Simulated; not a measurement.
# Cr2Cl4, revPBE: a self-consistent calculation at fixed positions

Program: an electronic-structure code (development build), plane waves with its own PAW datasets. The cell matches entry 2310476 of the Crystallography Open Database, at 1.000 times its volume per atom.

## Input

Lengths are in Å, energies in eV and positions fractional. Keys for the starting density, mixing and convergence are left out.

```yaml
crystal:
  lattice:
    - [6.62111525, 0.0, 0.0]
    - [0.0, 5.95710369, 0.0]
    - [0.0, 0.0, 3.48006057]
  atoms:
    - { symbol: Cr, position: [0.0, 0.0, 0.0] }
    - { symbol: Cr, position: [0.5, 0.5, 0.5] }
    - { symbol: Cl, position: [0.359, 0.27, 0.0] }
    - { symbol: Cl, position: [0.641, 0.73, 0.0] }
    - { symbol: Cl, position: [0.859, 0.23, 0.5] }
    - { symbol: Cl, position: [0.141, 0.77, 0.5] }
kpoints:
  mp_grid: { grid: [3, 3, 5], shift: [0.0, 0.0, 0.0] }
magnetization:
  spin_polarized: false
scf:
  occupations: { method: cold, width: 0.0791 }
  lower_state_search: "off"
hamiltonian:
  pseudopotentials: { kind: paw }
  xc: revpbe
basis:
  ecutwfc: 420
```

## Result

- Free energy: -11091.9436 eV per cell, -1848.6573 eV per atom (its zero depends on the PAW datasets)
- Energy extrapolated to zero smearing: -11091.9422 eV per cell
- Valence electrons: 56
- k-points at the start of the run: 12
- Spin: not polarised

Electrons near each atom are the smooth valence density's integral over a sphere (radii in Å: Cr 1.40, Cl 1.28). The spheres may overlap, only waves up to 11 Å⁻¹ are summed, and the values aren't ionic charges.

| Atom | Electrons |
|---|---|
| Cr 1 | 13.05 |
| Cr 2 | 13.05 |
| Cl 3 | 6.24 |
| Cl 4 | 6.24 |
| Cl 5 | 6.24 |
| Cl 6 | 6.24 |

Long-wave Fourier components of the smooth valence density, as its integral over the cell times exp(-iG·r), in electrons:

| h k l | d, Å | Re | Im |
|---|---|---|---|
| 1 1 0 | 4.428 | 24.1 | 0.00 |
| 1 -1 0 | 4.428 | 24.1 | 0.00 |
| 2 0 0 | 3.311 | 16.8 | 0.00 |
| 1 0 1 | 3.080 | 9.73 | 0.00 |
| 1 0 -1 | 3.080 | 9.73 | 0.00 |
| 0 1 1 | 3.005 | 16.8 | 0.00 |
| 0 1 -1 | 3.005 | 16.8 | 0.00 |
| 0 2 0 | 2.979 | 5.31 | 0.00 |
| 2 1 0 | 2.894 | 12.9 | 0.00 |
| 2 -1 0 | 2.894 | -12.9 | 0.00 |
| 1 1 1 | 2.736 | -9.22 | 0.00 |
| 1 1 -1 | 2.736 | -9.22 | 0.00 |
| 1 -1 1 | 2.736 | 9.22 | 0.00 |
| 1 -1 -1 | 2.736 | 9.22 | 0.00 |

This state isn't known to be the ground state.
